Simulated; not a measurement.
# Ba2WO6Co, PBE +U: a self-consistent calculation at fixed positions

Program: an electronic-structure code (development build), plane waves with its own PAW datasets. The cell is a known structure type with other elements put in, at an estimated volume. It was generated, and needn't be a real material.

## Input

Lengths are in Å, energies in eV and positions fractional. Keys for the starting density, mixing and convergence are left out.

```yaml
crystal:
  lattice:
    - [0.0, 4.026775, 4.026775]
    - [4.026775, 0.0, 4.026775]
    - [4.026775, 4.026775, 0.0]
  atoms:
    - { symbol: Ba, position: [0.25, 0.25, 0.25] }
    - { symbol: Ba, position: [0.75, 0.75, 0.75] }
    - { symbol: W, position: [0.0, 0.0, 0.0], spin: 1.0 }
    - { symbol: O, position: [0.7682, 0.2318, 0.2318] }
    - { symbol: O, position: [0.2318, 0.7682, 0.2318] }
    - { symbol: O, position: [0.2318, 0.7682, 0.7682] }
    - { symbol: O, position: [0.7682, 0.2318, 0.7682] }
    - { symbol: O, position: [0.2318, 0.2318, 0.7682] }
    - { symbol: O, position: [0.7682, 0.7682, 0.2318] }
    - { symbol: Co, position: [0.5, 0.5, 0.5], spin: -3.0 }
kpoints:
  mp_grid: { grid: [4, 4, 4], shift: [0.0, 0.0, 0.0] }
magnetization:
  spin_polarized: true
scf:
  occupations: { method: fermi_dirac }
hamiltonian:
  pseudopotentials: { kind: paw }
  xc: pbe
  hubbard:
    sites: [{ species: Co, l: d, u_eff: 1.09 }]
    projectors: all-electron-ortho-atomic
basis:
  ecutwfc: 420
```

## Result

- Free energy: -30821.9638 eV per cell, -3082.1964 eV per atom (its zero depends on the PAW datasets)
- Energy extrapolated to zero smearing: -30821.9620 eV per cell
- Valence electrons: 87
- k-points at the start of the run: 36 (the crystal's symmetry wasn't imposed)
- Spin: collinear
- Total spin moment of the cell: about -3.0 μB

Electrons near each atom are the smooth valence density's integral over a sphere (radii in Å: Ba 1.40, W 1.40, O 0.95, Co 1.39). The spheres may overlap, only waves up to 11 Å⁻¹ are summed, and the values aren't ionic charges. The spin moments are the program's own, from other spheres that don't overlap.

| Atom | Electrons | Spin moment, μB |
|---|---|---|
| Ba 1 | 7.40 | 0.00 |
| Ba 2 | 7.40 | 0.00 |
| W 3 | 14.15 | -0.01 |
| O 4 | 5.79 | -0.05 |
| O 5 | 5.79 | -0.05 |
| O 6 | 5.79 | -0.05 |
| O 7 | 5.79 | -0.05 |
| O 8 | 5.79 | -0.05 |
| O 9 | 5.79 | -0.05 |
| Co 10 | 16.22 | -2.56 |

Eigenvalues of the Hubbard occupation matrices (spin up; spin down):

- Co 10 3d: 0.09 0.15 0.15 0.98 0.98; 0.99 0.99 0.99 0.99 1.00

Long-wave Fourier components of the smooth valence density, as its integral over the cell times exp(-iG·r), in electrons:

| h k l | d, Å | Re | Im |
|---|---|---|---|
| 0 0 1 | 4.650 | -0.74 | 0.00 |
| 0 1 0 | 4.650 | -0.74 | 0.00 |
| 1 0 0 | 4.650 | -0.76 | 0.00 |
| 1 1 1 | 4.650 | -0.74 | 0.00 |
| 0 1 1 | 4.027 | 23.3 | 0.00 |
| 1 0 1 | 4.027 | 23.3 | 0.00 |
| 1 1 0 | 4.027 | 23.3 | 0.00 |
| 0 1 -1 | 2.847 | 16.7 | 0.00 |
| 1 0 -1 | 2.847 | 16.8 | 0.00 |
| 1 1 2 | 2.847 | 16.7 | 0.00 |
| 1 -1 0 | 2.847 | 16.8 | 0.00 |
| 1 2 1 | 2.847 | 16.7 | 0.00 |
| 2 1 1 | 2.847 | 16.8 | 0.00 |
| 0 1 2 | 2.428 | -6.44 | 0.00 |

This state isn't known to be the ground state.
